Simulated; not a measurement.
# Be2CrPr4Ag4, r2SCAN: a self-consistent calculation at fixed positions

Program: an electronic-structure code (development build), plane waves with its own PAW datasets. The cell is a stack of two films. It was generated, and needn't be a real material.

## Input

Lengths are in Å, energies in eV and positions fractional. Keys for the starting density, mixing and convergence are left out.

```yaml
crystal:
  lattice:
    - [3.375196, -0.004097, 0.014362]
    - [-0.005794, 4.953802, 0.017907]
    - [0.05868, 0.051732, 14.684162]
  atoms:
    - { symbol: Be, position: [0.771227, 0.60157, 0.05703] }
    - { symbol: Be, position: [0.803886, 0.140346, 0.038186] }
    - { symbol: Cr, position: [0.269804, 0.396268, 0.042873] }
    - { symbol: Pr, position: [0.245105, 0.729023, 0.221047] }
    - { symbol: Pr, position: [0.217555, 0.210482, 0.412978] }
    - { symbol: Pr, position: [0.250973, 0.66591, 0.637562] }
    - { symbol: Pr, position: [0.304275, 0.217522, 0.859765] }
    - { symbol: Ag, position: [0.761123, 0.200058, 0.215355] }
    - { symbol: Ag, position: [0.709565, 0.693584, 0.41351] }
    - { symbol: Ag, position: [0.755559, 0.24071, 0.636948] }
    - { symbol: Ag, position: [0.728648, 0.721116, 0.859749] }
kpoints:
  mp_grid: { grid: [5, 4, 2], shift: [0.0, 0.5, 0.0] }
magnetization:
  spin_polarized: false
scf:
  occupations: { method: fermi_dirac }
  lower_state_search: standard
hamiltonian:
  pseudopotentials: { kind: paw }
  xc: r2scan
basis:
  ecutwfc: 500
```

## Result

- Free energy: -61769.1149 eV per cell, -5615.3741 eV per atom (its zero depends on the PAW datasets)
- Energy extrapolated to zero smearing: -61768.4495 eV per cell
- Valence electrons: 146
- k-points at the start of the run: 20
- Spin: not polarised

Electrons near each atom are the smooth valence density's integral over a sphere (radii in Å: Be 1.31, Cr 1.40, Pr 1.40, Ag 1.40). The spheres may overlap, only waves up to 11 Å⁻¹ are summed, and the values aren't ionic charges.

| Atom | Electrons |
|---|---|
| Be 1 | 2.40 |
| Be 2 | 2.07 |
| Cr 3 | 13.74 |
| Pr 4 | 10.48 |
| Pr 5 | 10.44 |
| Pr 6 | 10.48 |
| Pr 7 | 10.49 |
| Ag 8 | 18.20 |
| Ag 9 | 18.19 |
| Ag 10 | 18.20 |
| Ag 11 | 18.12 |

Long-wave Fourier components of the smooth valence density, as its integral over the cell times exp(-iG·r), in electrons:

| h k l | d, Å | Re | Im |
|---|---|---|---|
| 0 0 1 | 14.684 | -3.87 | -3.76 |
| 0 0 2 | 7.342 | -8.93 | 5.31 |
| 0 1 0 | 4.954 | -14.1 | -8.79 |
| 0 0 3 | 4.894 | -3.78 | 10.1 |
| 0 1 1 | 4.704 | -7.74 | -7.20 |
| 0 1 -1 | 4.684 | 0.06 | -1.56 |
| 0 1 2 | 4.120 | -39.4 | 4.83 |
| 0 1 -2 | 4.093 | 15.8 | 0.18 |
| 0 0 4 | 3.671 | -32.3 | 20.7 |
| 0 1 3 | 3.494 | -1.18 | -2.70 |
| 0 1 -3 | 3.469 | -17.0 | -23.1 |
| 1 0 0 | 3.375 | -5.43 | 20.3 |
| 1 0 1 | 3.295 | -4.53 | -15.0 |
| 1 0 -1 | 3.283 | 1.41 | -10.1 |

This state isn't known to be the ground state.
